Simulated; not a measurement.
# Ag2Rb4F8, a composed functional: a self-consistent calculation at fixed positions

Program: an electronic-structure code (development build), plane waves with its own PAW datasets. The cell is a known structure type with other elements put in, then strained and with its atoms displaced. It was generated, and needn't be a real material.

## Input

Lengths are in Å, energies in eV and positions fractional. Keys for the starting density, mixing and convergence are left out.

```yaml
crystal:
  lattice:
    - [6.327169, -0.032175, 0.009175]
    - [3.196457, -6.541672, 0.045487]
    - [-0.009552, 0.041677, -6.644691]
  atoms:
    - { symbol: Ag, position: [0.518775, 0.009753, 0.528986] }
    - { symbol: Ag, position: [0.001946, 0.986958, 0.011846] }
    - { symbol: Rb, position: [0.125318, 0.724682, 0.479391] }
    - { symbol: Rb, position: [0.378947, 0.273421, 0.989161] }
    - { symbol: Rb, position: [0.848971, 0.316017, 0.500707] }
    - { symbol: Rb, position: [0.639554, 0.736113, 0.016602] }
    - { symbol: F, position: [0.65377, 0.681503, 0.414003] }
    - { symbol: F, position: [0.817349, 0.325196, 0.90706] }
    - { symbol: F, position: [0.314886, 0.325377, 0.550422] }
    - { symbol: F, position: [0.137016, 0.687897, 0.072684] }
    - { symbol: F, position: [0.265758, 0.945303, 0.716483] }
    - { symbol: F, position: [0.206349, 0.047659, 0.234277] }
    - { symbol: F, position: [0.714557, 0.052948, 0.263879] }
    - { symbol: F, position: [0.777678, 0.944013, 0.739618] }
kpoints:
  mp_grid: { grid: [3, 3, 3], shift: [0.5, 0.0, 0.0] }
magnetization:
  spin_polarized: false
scf:
  occupations: { method: gaussian, width: 0.0162 }
  lower_state_search: "off"
hamiltonian:
  pseudopotentials: { kind: paw }
  xc: { exchange: r2scan, correlation: pbe }
basis:
  ecutwfc: 500
```

## Result

- Free energy: -34802.9870 eV per cell, -2485.9276 eV per atom (its zero depends on the PAW datasets)
- Energy extrapolated to zero smearing: -34802.9835 eV per cell
- Valence electrons: 130
- k-points at the start of the run: 14
- Spin: not polarised

Electrons near each atom are the smooth valence density's integral over a sphere (radii in Å: Ag 1.40, Rb 1.40, F 0.96). The spheres may overlap, only waves up to 11 Å⁻¹ are summed, and the values aren't ionic charges.

| Atom | Electrons |
|---|---|
| Ag 1 | 17.94 |
| Ag 2 | 17.90 |
| Rb 3 | 7.50 |
| Rb 4 | 7.48 |
| Rb 5 | 7.50 |
| Rb 6 | 7.48 |
| F 7 | 6.71 |
| F 8 | 6.69 |
| F 9 | 6.72 |
| F 10 | 6.73 |
| F 11 | 6.70 |
| F 12 | 6.70 |
| F 13 | 6.71 |
| F 14 | 6.73 |

Long-wave Fourier components of the smooth valence density, as the integral over the cell of the density times exp(-iG·r), in electrons:

| h k l | d, Å | Re | Im |
|---|---|---|---|
| 0 0 1 | 6.644 | -2.15 | -0.11 |
| 0 1 0 | 6.525 | 42.3 | 1.68 |
| 1 1 0 | 5.716 | -0.50 | 4.62 |
| 1 0 0 | 5.671 | 1.09 | 3.45 |
| 0 1 -1 | 4.685 | -3.39 | 0.74 |
| 0 1 1 | 4.627 | 5.61 | 3.63 |
| 1 1 -1 | 4.350 | 27.8 | 2.95 |
| 1 0 1 | 4.320 | 25.2 | -4.16 |
| 1 1 1 | 4.316 | 28.1 | -2.74 |
| 1 0 -1 | 4.307 | 26.9 | 2.65 |
| 1 2 0 | 3.602 | 0.02 | 5.96 |
| 1 -1 0 | 3.568 | -0.24 | -3.60 |
| 0 0 2 | 3.322 | 35.1 | -6.68 |
| 0 2 0 | 3.263 | 13.1 | 4.58 |

This state isn't known to be the ground state.
